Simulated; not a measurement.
# Re8N16, r2SCAN: a self-consistent calculation at fixed positions

Program: an electronic-structure code (development build), plane waves with its own PAW datasets. The cell is a slab in vacuum. It was generated, and needn't be a real material.

## Input

Lengths are in Å, energies in eV and positions fractional. Keys for the starting density, mixing and convergence are left out.

```yaml
crystal:
  lattice:
    - [4.845911, 0.0, 0.0]
    - [-1.174334, 3.295191, 0.0]
    - [0.0, 0.0, 26.7109]
  atoms:
    - { symbol: Re, position: [0.162049, 0.369027, 0.186672], spin: 2.0 }
    - { symbol: Re, position: [0.104811, 0.444697, 0.436768], spin: 2.0 }
    - { symbol: Re, position: [0.265476, 0.671298, 0.057285], spin: 2.0 }
    - { symbol: Re, position: [0.244061, 0.676492, 0.315034], spin: 2.0 }
    - { symbol: Re, position: [0.797181, 0.63849, 0.016939], spin: 2.0 }
    - { symbol: Re, position: [0.785192, 0.724995, 0.266309], spin: 2.0 }
    - { symbol: Re, position: [0.686984, 0.391693, 0.14777], spin: 2.0 }
    - { symbol: Re, position: [0.640374, 0.422294, 0.389848], spin: 2.0 }
    - { symbol: "N", position: [0.958657, 0.193763, 0.104522] }
    - { symbol: "N", position: [0.976297, 0.259319, 0.35952] }
    - { symbol: "N", position: [0.437015, 0.875491, 0.237401] }
    - { symbol: "N", position: [0.43112, 0.898071, 0.482989] }
    - { symbol: "N", position: [0.97068, 0.813626, 0.092703] }
    - { symbol: "N", position: [0.912973, 0.840606, 0.332279] }
    - { symbol: "N", position: [0.461481, 0.213252, 0.211097] }
    - { symbol: "N", position: [0.467688, 0.301954, 0.466749] }
    - { symbol: "N", position: [0.019595, 0.219471, 0.009133] }
    - { symbol: "N", position: [0.997246, 0.303248, 0.259734] }
    - { symbol: "N", position: [0.45422, 0.725448, 0.133745] }
    - { symbol: "N", position: [0.403841, 0.817897, 0.375568] }
    - { symbol: "N", position: [0.893947, 0.751471, 0.190728] }
    - { symbol: "N", position: [0.899387, 0.797945, 0.436258] }
    - { symbol: "N", position: [0.525619, 0.278575, 0.066261] }
    - { symbol: "N", position: [0.507514, 0.287745, 0.312598] }
kpoints:
  mp_grid: { grid: [4, 6, 1], shift: [0.0, 0.5, 0.0] }
magnetization:
  spin_polarized: true
scf:
  occupations: { method: fermi_dirac, width: 0.0217 }
hamiltonian:
  pseudopotentials: { kind: paw }
  xc: r2scan
basis:
  ecutwfc: 500
```

## Result

- Free energy: -93185.1470 eV per cell, -3882.7145 eV per atom (its zero depends on the PAW datasets)
- Energy extrapolated to zero smearing: -93185.1432 eV per cell
- Valence electrons: 200
- k-points at the start of the run: 12
- Spin: collinear
- Total spin moment of the cell: about 1.5 μB

Electrons near each atom are the smooth valence density's integral over a sphere (radii in Å: Re 1.40, N 1.02). The spheres may overlap, only waves up to 11 Å⁻¹ are summed, and the values aren't ionic charges. The spin moments are the program's own, from other spheres that don't overlap.

| Atom | Electrons | Spin moment, μB |
|---|---|---|
| Re 1 | 14.44 | 0.00 |
| Re 2 | 14.12 | 0.01 |
| Re 3 | 14.17 | -0.02 |
| Re 4 | 14.89 | 0.00 |
| Re 5 | 14.01 | 0.10 |
| Re 6 | 14.61 | 0.01 |
| Re 7 | 14.91 | 0.00 |
| Re 8 | 14.30 | 0.07 |
| N 9 | 5.24 | 0.00 |
| N 10 | 5.14 | 0.02 |
| N 11 | 5.33 | 0.00 |
| N 12 | 4.80 | 0.37 |
| N 13 | 5.36 | 0.00 |
| N 14 | 5.33 | 0.00 |
| N 15 | 5.62 | 0.00 |
| N 16 | 5.00 | 0.18 |
| N 17 | 4.93 | 0.01 |
| N 18 | 5.21 | 0.00 |
| N 19 | 5.07 | 0.00 |
| N 20 | 5.26 | 0.01 |
| N 21 | 5.38 | 0.00 |
| N 22 | 5.17 | 0.06 |
| N 23 | 5.00 | 0.01 |
| N 24 | 5.03 | 0.01 |

Long-wave Fourier components of the smooth valence density, as the integral over the cell of the density times exp(-iG·r), in electrons:

| h k l | d, Å | Re | Im |
|---|---|---|---|
| 0 0 1 | 26.711 | 9.34 | -127 |
| 0 0 2 | 13.355 | -1.44 | 1.00 |
| 0 0 3 | 8.904 | 11.1 | -38.1 |
| 0 0 4 | 6.678 | 1.36 | -0.70 |
| 0 0 5 | 5.342 | 11.5 | -20.6 |
| 1 0 0 | 4.565 | 7.68 | 3.14 |
| 1 0 1 | 4.500 | 9.12 | 3.80 |
| 1 0 -1 | 4.500 | 5.19 | 10.7 |
| 0 0 6 | 4.452 | 5.36 | -3.41 |
| 1 0 2 | 4.319 | 3.16 | -0.84 |
| 1 0 -2 | 4.319 | 0.98 | -1.89 |
| 1 0 3 | 4.062 | 5.19 | 4.77 |
| 1 0 -3 | 4.062 | 9.19 | 4.51 |
| 0 0 7 | 3.816 | 11.1 | -22.5 |

This state isn't known to be the ground state.
